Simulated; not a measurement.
# MnGa6Gd2, PBE +U: a self-consistent calculation at fixed positions

Program: an electronic-structure code (development build), plane waves with its own PAW datasets. The cell is strained, with displaced atoms. It was generated, and needn't be a real material.

## Input

Lengths are in Å, energies in eV and positions fractional. Keys for the starting density, mixing and convergence are left out.

```yaml
crystal:
  lattice:
    - [-0.003399, 4.479007, 4.501494]
    - [4.5337, -0.022396, 4.520491]
    - [4.528314, 4.492618, -0.01701]
  atoms:
    - { symbol: Mn, position: [0.46274, 0.515143, 0.523445] }
    - { symbol: Ga, position: [0.788468, 0.227316, 0.243852] }
    - { symbol: Ga, position: [0.202199, 0.769859, 0.241576] }
    - { symbol: Ga, position: [0.207038, 0.754139, 0.797721] }
    - { symbol: Ga, position: [0.788001, 0.198121, 0.790127] }
    - { symbol: Ga, position: [0.19387, 0.201925, 0.794678] }
    - { symbol: Ga, position: [0.789996, 0.804159, 0.178086] }
    - { symbol: Gd, position: [0.222632, 0.273281, 0.25658] }
    - { symbol: Gd, position: [0.764282, 0.748398, 0.769724] }
kpoints:
  mp_grid: { grid: [4, 4, 4], shift: [0.0, 0.0, 0.5] }
magnetization:
  spin_polarized: true
scf:
  occupations: { method: gaussian, width: 0.043 }
hamiltonian:
  pseudopotentials: { kind: paw }
  xc: pbe
  hubbard:
    projectors: all-electron-ortho-atomic
    sites:
      - { species: Gd, l: f, u_eff: 4.36 }
      - { species: Mn, l: d, u_eff: 3.37 }
basis:
  ecutwfc: 420
```

## Result

- Free energy: -45262.8176 eV per cell, -5029.2020 eV per atom (its zero depends on the PAW datasets)
- Energy extrapolated to zero smearing: -45262.8164 eV per cell
- Valence electrons: 129
- k-points at the start of the run: 32
- Spin: collinear
- Total spin moment of the cell: about 11.0 μB

Electrons near each atom are the smooth valence density's integral over a sphere (radii in Å: Mn 1.40, Ga 1.40, Gd 1.40). The spheres may overlap, only waves up to 11 Å⁻¹ are summed, and the values aren't ionic charges. The spin moments are the program's own, from other spheres that don't overlap.

| Atom | Electrons | Spin moment, μB |
|---|---|---|
| Mn 1 | 14.31 | -3.58 |
| Ga 2 | 12.01 | 0.03 |
| Ga 3 | 12.07 | 0.03 |
| Ga 4 | 12.22 | 0.03 |
| Ga 5 | 12.12 | 0.03 |
| Ga 6 | 12.05 | 0.02 |
| Ga 7 | 12.14 | 0.02 |
| Gd 8 | 15.67 | 7.10 |
| Gd 9 | 15.68 | 7.09 |

Long-wave Fourier components of the smooth valence density, as its integral over the cell times exp(-iG·r), in electrons:

| h k l | d, Å | Re | Im |
|---|---|---|---|
| 0 1 0 | 5.233 | -1.23 | 1.89 |
| 0 0 1 | 5.225 | 3.54 | 1.68 |
| 1 0 0 | 5.204 | 9.54 | -2.27 |
| 1 1 1 | 5.198 | -5.74 | 1.23 |
| 0 1 1 | 4.533 | 7.59 | 4.07 |
| 1 1 0 | 4.519 | 10.4 | 6.33 |
| 1 0 1 | 4.497 | 8.90 | 4.00 |
| 1 2 1 | 3.201 | 16.3 | -4.06 |
| 0 1 -1 | 3.200 | 19.1 | 2.43 |
| 1 0 -1 | 3.200 | 18.3 | 7.19 |
| 1 -1 0 | 3.196 | 15.8 | 9.08 |
| 1 1 2 | 3.189 | 14.1 | 2.65 |
| 2 1 1 | 3.175 | 17.1 | -3.54 |
| 0 2 1 | 2.734 | -3.04 | 3.57 |

This state isn't known to be the ground state.
